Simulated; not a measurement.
# H4Hf2Sr4Tl4, a composed functional: a self-consistent calculation at fixed positions

Program: an electronic-structure code (development build), plane waves with its own PAW datasets. The cell is a stack of two films. It was generated, and needn't be a real material.

## Input

Lengths are in Å, energies in eV and positions fractional. Keys for the starting density, mixing and convergence are left out.

```yaml
crystal:
  lattice:
    - [3.701421, -0.011286, -0.002119]
    - [0.741771, -3.54157, 0.005065]
    - [-0.014662, -0.039765, 25.455913]
  atoms:
    - { symbol: H, position: [0.697451, 0.736105, 0.017623] }
    - { symbol: H, position: [0.085599, 0.180382, 0.104549] }
    - { symbol: H, position: [0.364304, 0.405554, 0.060854] }
    - { symbol: H, position: [0.787165, 0.818414, 0.140876] }
    - { symbol: Hf, position: [0.035863, 0.073472, 0.033687] }
    - { symbol: Hf, position: [0.410698, 0.469573, 0.123607] }
    - { symbol: Sr, position: [0.256671, 0.349044, 0.33783] }
    - { symbol: Sr, position: [0.256178, 0.387208, 0.534686] }
    - { symbol: Sr, position: [0.229201, 0.373599, 0.739698] }
    - { symbol: Sr, position: [0.234527, 0.430547, 0.939909] }
    - { symbol: Tl, position: [0.703286, 0.872183, 0.230026] }
    - { symbol: Tl, position: [0.740082, 0.873899, 0.435435] }
    - { symbol: Tl, position: [0.746259, 0.892916, 0.636101] }
    - { symbol: Tl, position: [0.696773, 0.879496, 0.839711] }
kpoints:
  mp_grid: { grid: [5, 5, 1], shift: [0.5, 0.0, 0.0] }
magnetization:
  spin_polarized: false
scf:
  occupations: { method: methfessel_paxton, width: 0.0496 }
  lower_state_search: "off"
hamiltonian:
  pseudopotentials: { kind: paw }
  xc: { exchange: r2scan, correlation: pbe }
basis:
  ecutwfc: 500
```

## Result

- Free energy: -91571.1577 eV per cell, -6540.7970 eV per atom (its zero depends on the PAW datasets)
- Energy extrapolated to zero smearing: -91571.1575 eV per cell
- Valence electrons: 148
- k-points at the start of the run: 13
- Spin: not polarised

Electrons near each atom are the smooth valence density's integral over a sphere (radii in Å: H 0.66, Hf 1.40, Sr 1.40, Tl 1.40). The spheres may overlap, only waves up to 11 Å⁻¹ are summed, and the values aren't ionic charges.

| Atom | Electrons |
|---|---|
| H 1 | 0.64 |
| H 2 | 0.76 |
| H 3 | 0.81 |
| H 4 | 0.62 |
| Hf 5 | 24.01 |
| Hf 6 | 24.00 |
| Sr 7 | 8.02 |
| Sr 8 | 8.02 |
| Sr 9 | 8.02 |
| Sr 10 | 8.15 |
| Tl 11 | 11.24 |
| Tl 12 | 11.31 |
| Tl 13 | 11.28 |
| Tl 14 | 11.29 |

Long-wave Fourier components of the smooth valence density, as its integral over the cell times exp(-iG·r), in electrons:

| h k l | d, Å | Re | Im |
|---|---|---|---|
| 0 0 1 | 25.456 | 28.9 | -15.4 |
| 0 0 2 | 12.728 | 16.5 | -23.9 |
| 0 0 3 | 8.485 | -0.16 | -23.0 |
| 0 0 4 | 6.364 | -8.62 | -11.3 |
| 0 0 5 | 5.091 | 1.47 | -14.6 |
| 0 0 6 | 4.243 | 1.73 | 2.21 |
| 0 0 7 | 3.636 | 7.99 | 0.56 |
| 1 0 0 | 3.620 | -2.41 | -3.64 |
| 1 0 -1 | 3.585 | 12.0 | -24.0 |
| 1 0 1 | 3.583 | 0.60 | -7.36 |
| 0 1 0 | 3.539 | 6.11 | -3.58 |
| 0 1 1 | 3.507 | -4.13 | -4.28 |
| 0 1 -1 | 3.504 | 2.05 | -19.3 |
| 1 0 -2 | 3.484 | 28.0 | -17.6 |

This state isn't known to be the ground state.
